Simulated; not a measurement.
# TmPd3N, r2SCAN: a self-consistent calculation at fixed positions

Program: an electronic-structure code (development build), plane waves with its own PAW datasets. The cell is a known structure type with other elements put in, at an estimated volume. It was generated, and needn't be a real material.

## Input

Lengths are in Å, energies in eV and positions fractional. Keys for the starting density, mixing and convergence are left out.

```yaml
crystal:
  lattice:
    - [4.197535, 0.0, 0.0]
    - [0.0, 4.197535, 0.0]
    - [0.0, 0.0, 4.197535]
  atoms:
    - { symbol: Tm, position: [0.0, 0.0, 0.0] }
    - { symbol: Pd, position: [0.0, 0.5, 0.5] }
    - { symbol: Pd, position: [0.5, 0.0, 0.5] }
    - { symbol: Pd, position: [0.5, 0.5, 0.0] }
    - { symbol: "N", position: [0.5, 0.5, 0.5] }
kpoints:
  mp_grid: { grid: [4, 4, 4], shift: [0.5, 0.5, 0.5] }
magnetization:
  spin_polarized: false
scf:
  occupations: { method: fermi_dirac, width: 0.0138 }
hamiltonian:
  pseudopotentials: { kind: paw }
  xc: r2scan
basis:
  ecutwfc: 500
```

## Result

- Free energy: -34265.3207 eV per cell, -6853.0641 eV per atom (its zero depends on the PAW datasets)
- Energy extrapolated to zero smearing: -34265.3115 eV per cell
- Valence electrons: 82
- k-points at the start of the run: 32 (the crystal's symmetry wasn't imposed)
- Spin: not polarised

Electrons near each atom are the smooth valence density's integral over a sphere (radii in Å: Tm 1.40, Pd 1.40, N 1.02). The spheres may overlap, only waves up to 11 Å⁻¹ are summed, and the values aren't ionic charges.

| Atom | Electrons |
|---|---|
| Tm 1 | 21.04 |
| Pd 2 | 17.52 |
| Pd 3 | 17.52 |
| Pd 4 | 17.52 |
| N 5 | 4.96 |

Long-wave Fourier components of the smooth valence density, as its integral over the cell times exp(-iG·r), in electrons:

| h k l | d, Å | Re | Im |
|---|---|---|---|
| 0 0 1 | 4.197 | 0.15 | 0.00 |
| 0 1 0 | 4.197 | 0.15 | 0.00 |
| 1 0 0 | 4.197 | 0.15 | 0.00 |
| 0 1 1 | 2.968 | 7.34 | 0.00 |
| 0 1 -1 | 2.968 | 7.34 | 0.00 |
| 1 0 1 | 2.968 | 7.34 | 0.00 |
| 1 0 -1 | 2.968 | 7.34 | 0.00 |
| 1 1 0 | 2.968 | 7.34 | 0.00 |
| 1 -1 0 | 2.968 | 7.34 | 0.00 |
| 1 1 1 | 2.423 | 39.6 | 0.00 |
| 1 1 -1 | 2.423 | 39.6 | 0.00 |
| 1 -1 1 | 2.423 | 39.6 | 0.00 |
| 1 -1 -1 | 2.423 | 39.6 | 0.00 |
| 0 0 2 | 2.099 | 38.3 | 0.00 |

This state isn't known to be the ground state.
